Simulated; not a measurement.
# USb, r2SCANh: a self-consistent calculation at fixed positions

Program: an electronic-structure code (development build), plane waves with its own PAW datasets. The cell is a known structure type with other elements put in, at an estimated volume. It was generated, and needn't be a real material.

## Input

Lengths are in Å, energies in eV and positions fractional. Keys for the starting density, mixing and convergence are left out.

```yaml
crystal:
  lattice:
    - [0.0, 3.115373, 3.115373]
    - [3.115373, 0.0, 3.115373]
    - [3.115373, 3.115373, 0.0]
  atoms:
    - { symbol: U, position: [0.0, 0.0, 0.0], spin: 2.0 }
    - { symbol: Sb, position: [0.5, 0.5, 0.5] }
kpoints:
  mp_grid: { grid: [3, 3, 3], shift: [0, 0, 0] }
magnetization:
  spin_polarized: true
scf:
  occupations: { method: fermi_dirac }
hamiltonian:
  pseudopotentials: { kind: paw }
  xc: r2scanh
basis:
  ecutwfc: 500
```

## Result

The hybrid ran on the mesh above. Its free energy and density were then corrected to a 5×5×5 mesh, by adding the change that an r2SCAN run showed between the two meshes.

- Free energy: -20597.6833 eV per cell, -10298.8416 eV per atom (its zero depends on the PAW datasets)
- Valence electrons: 29
- Spin: collinear
- Total spin moment of the cell: about 3.0 μB

Electrons near each atom are the smooth valence density's integral over a sphere (radii in Å: U 1.40, Sb 1.40). The spheres may overlap, only waves up to 11 Å⁻¹ are summed, and the values aren't ionic charges. The spin moments are the program's own, from other spheres that don't overlap.

| Atom | Electrons | Spin moment, μB |
|---|---|---|
| U 1 | 10.88 | 2.59 |
| Sb 2 | 13.42 | -0.14 |

Long-wave Fourier components of the smooth valence density, as the integral over the cell of the density times exp(-iG·r), in electrons:

| h k l | d, Å | Re | Im |
|---|---|---|---|
| 0 1 0 | 3.597 | -3.17 | 0.00 |
| 1 0 0 | 3.597 | -3.17 | 0.00 |
| 1 1 1 | 3.597 | -3.17 | 0.00 |
| 0 0 1 | 3.597 | -3.17 | 0.00 |
| 0 1 1 | 3.115 | 15.1 | 0.00 |
| 1 0 1 | 3.115 | 15.1 | 0.00 |
| 1 1 0 | 3.115 | 15.1 | 0.00 |
| 1 1 2 | 2.203 | 9.42 | 0.00 |
| 1 -1 0 | 2.203 | 9.42 | 0.00 |
| 0 1 -1 | 2.203 | 9.42 | 0.00 |
| 1 0 -1 | 2.203 | 9.42 | 0.00 |
| 1 2 1 | 2.203 | 9.42 | 0.00 |
| 2 1 1 | 2.203 | 9.42 | 0.00 |
| 1 2 2 | 1.879 | -3.57 | 0.00 |

This state isn't known to be the ground state. The atoms' spin moments are those before the correction to the finer mesh. An open f shell has many self-consistent states, and a run often ends in a higher one.
